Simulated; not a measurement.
# WCo2S4, HSE06: a self-consistent calculation at fixed positions

Program: an electronic-structure code (development build), plane waves with its own PAW datasets. The cell is a known structure type with other elements put in, at an estimated volume. It was generated, and needn't be a real material.

## Input

Lengths are in Å, energies in eV and positions fractional. Keys for the starting density, mixing and convergence are left out.

```yaml
crystal:
  lattice:
    - [0.0, 5.38792958, 0.0]
    - [5.38792958, 0.0, 0.0]
    - [2.69396529, 2.69396529, -4.98224323]
  atoms:
    - { symbol: W, position: [0.0, 0.0, 0.0] }
    - { symbol: Co, position: [0.0, 0.5, 0.0] }
    - { symbol: Co, position: [0.5, 0.0, 0.0] }
    - { symbol: S, position: [0.357, 0.357, 0.7622] }
    - { symbol: S, position: [0.643, 0.1192, 0.2378] }
    - { symbol: S, position: [0.8808, 0.8808, 0.7622] }
    - { symbol: S, position: [0.1192, 0.643, 0.2378] }
kpoints:
  mp_grid: { grid: [2, 2, 2], shift: [0, 0, 0] }
magnetization:
  spin_polarized: false
scf:
  occupations: { method: fermi_dirac }
hamiltonian:
  pseudopotentials: { kind: paw }
  xc: hse06
basis:
  ecutwfc: 420
```

## Result

The hybrid ran on the mesh above. Its free energy and density were then corrected to a 4×4×4 mesh, by adding the change that a PBE run showed between the two meshes.

- Free energy: -24245.2210 eV per cell, -3463.6030 eV per atom (its zero depends on the PAW datasets)
- Valence electrons: 72
- k-points at the start of the run: 4
- Spin: not polarised

Electrons near each atom are the smooth valence density's integral over a sphere (radii in Å: W 1.40, Co 1.39, S 1.32). The spheres may overlap, only waves up to 11 Å⁻¹ are summed, and the values aren't ionic charges.

| Atom | Electrons |
|---|---|
| W 1 | 13.28 |
| Co 2 | 17.08 |
| Co 3 | 17.08 |
| S 4 | 5.61 |
| S 5 | 5.61 |
| S 6 | 5.61 |
| S 7 | 5.61 |

Long-wave Fourier components of the smooth valence density, as its integral over the cell times exp(-iG·r), in electrons:

| h k l | d, Å | Re | Im |
|---|---|---|---|
| 0 0 1 | 4.982 | 42.3 | 0.00 |
| 0 1 0 | 4.739 | 11.4 | 0.00 |
| 0 1 1 | 4.739 | 11.4 | 0.00 |
| 1 0 0 | 4.739 | 11.4 | 0.00 |
| 1 0 1 | 4.739 | 11.4 | 0.00 |
| 1 -1 0 | 3.810 | -18.7 | 0.00 |
| 1 1 1 | 3.810 | -18.7 | 0.00 |
| 1 -1 1 | 3.026 | -18.0 | 10.4 |
| 1 -1 -1 | 3.026 | -18.0 | -10.4 |
| 1 1 0 | 3.026 | -18.0 | 10.4 |
| 1 1 2 | 3.026 | -18.0 | -10.4 |
| 0 1 2 | 2.827 | 6.37 | 0.00 |
| 0 1 -1 | 2.827 | 6.37 | 0.00 |
| 1 0 2 | 2.827 | 6.37 | 0.00 |

A later search on this cell and these settings reached a state 62 meV per atom lower, so the state above isn't the ground state.
